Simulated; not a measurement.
# O8Be6Sr2, r2SCAN: a self-consistent calculation at fixed positions

Program: an electronic-structure code (development build), plane waves with its own PAW datasets. The cell is strained, with displaced atoms. It was generated, and needn't be a real material.

## Input

Lengths are in Å, energies in eV and positions fractional. Keys for the starting density, mixing and convergence are left out.

```yaml
crystal:
  lattice:
    - [4.50728, 0.089176, -0.010851]
    - [-2.176411, 3.724982, 0.088511]
    - [-0.021083, 0.186406, 9.001781]
  atoms:
    - { symbol: O, position: [0.67327, 0.336852, 0.248671] }
    - { symbol: O, position: [0.345798, 0.682708, 0.754334] }
    - { symbol: Be, position: [0.994536, 0.994352, 0.99584] }
    - { symbol: Be, position: [0.001361, 0.000197, 0.502742] }
    - { symbol: O, position: [0.683575, 0.011794, 0.991761] }
    - { symbol: O, position: [0.319027, 0.320714, 0.499809] }
    - { symbol: O, position: [0.001909, 0.674307, 0.994896] }
    - { symbol: O, position: [0.667958, 0.014293, 0.508979] }
    - { symbol: O, position: [0.343324, 0.348884, 0.002856] }
    - { symbol: O, position: [0.013112, 0.676261, 0.496788] }
    - { symbol: Sr, position: [0.327544, 0.675422, 0.246273] }
    - { symbol: Sr, position: [0.668311, 0.336423, 0.74975] }
    - { symbol: Be, position: [0.332017, 0.672657, 0.572794] }
    - { symbol: Be, position: [0.334895, 0.680013, 0.924505] }
    - { symbol: Be, position: [0.684521, 0.342334, 0.067845] }
    - { symbol: Be, position: [0.678976, 0.340711, 0.430877] }
kpoints:
  mp_grid: { grid: [5, 5, 2], shift: [0.0, 0.5, 0.5] }
magnetization:
  spin_polarized: false
scf:
  occupations: { method: fermi_dirac }
  lower_state_search: "off"
hamiltonian:
  pseudopotentials: { kind: paw }
  xc: r2scan
basis:
  ecutwfc: 500
```

## Result

- Free energy: -12244.5752 eV per cell, -765.2860 eV per atom (its zero depends on the PAW datasets)
- Energy extrapolated to zero smearing: -12244.5752 eV per cell
- Valence electrons: 80
- k-points at the start of the run: 25
- Spin: not polarised

Electrons near each atom are the smooth valence density's integral over a sphere (radii in Å: O 0.95, Be 1.31, Sr 1.40). The spheres may overlap, only waves up to 11 Å⁻¹ are summed, and the values aren't ionic charges.

| Atom | Electrons |
|---|---|
| O 1 | 5.83 |
| O 2 | 5.88 |
| Be 3 | 5.97 |
| Be 4 | 6.05 |
| O 5 | 6.00 |
| O 6 | 5.98 |
| O 7 | 6.04 |
| O 8 | 6.00 |
| O 9 | 5.95 |
| O 10 | 6.02 |
| Sr 11 | 8.10 |
| Sr 12 | 8.13 |
| Be 13 | 4.82 |
| Be 14 | 5.19 |
| Be 15 | 4.93 |
| Be 16 | 4.84 |

Long-wave Fourier components of the smooth valence density, as the integral over the cell of the density times exp(-iG·r), in electrons:

| h k l | d, Å | Re | Im |
|---|---|---|---|
| 0 0 1 | 8.995 | 0.41 | 0.78 |
| 0 0 2 | 4.498 | 13.2 | 0.27 |
| 1 0 0 | 3.936 | -10.6 | 0.08 |
| 1 -1 0 | 3.799 | -12.1 | -0.29 |
| 0 1 0 | 3.765 | -10.2 | 0.11 |
| 1 0 1 | 3.629 | -1.01 | -0.03 |
| 1 0 -1 | 3.584 | 0.24 | 1.66 |
| 1 -1 -1 | 3.533 | 1.32 | 0.43 |
| 0 1 1 | 3.527 | -1.38 | 1.58 |
| 1 -1 1 | 3.466 | -0.23 | 0.50 |
| 0 1 -1 | 3.421 | -0.43 | -0.06 |
| 0 0 3 | 2.998 | -0.83 | 1.50 |
| 1 0 2 | 2.987 | 10.4 | 0.20 |
| 0 1 2 | 2.950 | 8.82 | -0.96 |

This state isn't known to be the ground state.
